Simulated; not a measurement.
# Ir4S8, PBE: a self-consistent calculation at fixed positions

Program: an electronic-structure code (development build), plane waves with its own PAW datasets. The cell is a known structure type with other elements put in, then strained and with its atoms displaced. It was generated, and needn't be a real material.

## Input

Lengths are in Å, energies in eV and positions fractional. Keys for the starting density, mixing and convergence are left out.

```yaml
crystal:
  lattice:
    - [5.559345, -0.00292, -0.022497]
    - [-0.00292, 5.463788, 0.046082]
    - [-0.022497, 0.046082, 5.40861]
  atoms:
    - { symbol: Ir, position: [0.978974, 0.979319, 0.996122] }
    - { symbol: Ir, position: [0.512896, 0.995077, 0.467352] }
    - { symbol: Ir, position: [0.516722, 0.530254, 0.997532] }
    - { symbol: Ir, position: [0.011291, 0.489545, 0.513993] }
    - { symbol: S, position: [0.345678, 0.346313, 0.394908] }
    - { symbol: S, position: [0.104399, 0.614498, 0.871503] }
    - { symbol: S, position: [0.891625, 0.125199, 0.569097] }
    - { symbol: S, position: [0.613637, 0.848972, 0.122666] }
    - { symbol: S, position: [0.624095, 0.586778, 0.623988] }
    - { symbol: S, position: [0.911302, 0.402678, 0.113913] }
    - { symbol: S, position: [0.099441, 0.862283, 0.36281] }
    - { symbol: S, position: [0.412279, 0.122579, 0.907455] }
kpoints:
  mp_grid: { grid: [3, 4, 4], shift: [0.5, 0.0, 0.0] }
magnetization:
  spin_polarized: false
scf:
  occupations: { method: fermi_dirac }
  lower_state_search: "off"
hamiltonian:
  pseudopotentials: { kind: paw }
  xc: pbe
basis:
  ecutwfc: 420
```

## Result

- Free energy: -54954.2261 eV per cell, -4579.5188 eV per atom (its zero depends on the PAW datasets)
- Energy extrapolated to zero smearing: -54954.1065 eV per cell
- Valence electrons: 116
- k-points at the start of the run: 26
- Spin: not polarised

Electrons near each atom are the smooth valence density's integral over a sphere (radii in Å: Ir 1.40, S 1.32). The spheres may overlap, only waves up to 11 Å⁻¹ are summed, and the values aren't ionic charges.

| Atom | Electrons |
|---|---|
| Ir 1 | 16.52 |
| Ir 2 | 16.62 |
| Ir 3 | 16.92 |
| Ir 4 | 17.18 |
| S 5 | 6.05 |
| S 6 | 6.19 |
| S 7 | 6.02 |
| S 8 | 6.73 |
| S 9 | 5.92 |
| S 10 | 5.89 |
| S 11 | 5.99 |
| S 12 | 5.59 |

Long-wave Fourier components of the smooth valence density, as its integral over the cell times exp(-iG·r), in electrons:

| h k l | d, Å | Re | Im |
|---|---|---|---|
| 1 0 0 | 5.559 | 1.44 | 3.41 |
| 0 1 0 | 5.463 | -1.34 | 3.80 |
| 0 0 1 | 5.408 | 0.06 | -2.59 |
| 1 -1 0 | 3.898 | 0.28 | 3.30 |
| 1 1 0 | 3.895 | -3.39 | 0.80 |
| 1 0 -1 | 3.892 | -0.97 | 0.34 |
| 0 1 1 | 3.876 | 0.34 | 0.83 |
| 1 0 1 | 3.861 | -1.92 | 4.99 |
| 0 1 -1 | 3.811 | -0.46 | 10.9 |
| 1 -1 -1 | 3.189 | 31.6 | -3.24 |
| 1 1 1 | 3.170 | 31.2 | 1.27 |
| 1 1 -1 | 3.151 | 31.4 | -3.75 |
| 1 -1 1 | 3.136 | 33.1 | -1.18 |
| 2 0 0 | 2.780 | 39.2 | -2.80 |

This state isn't known to be the ground state.
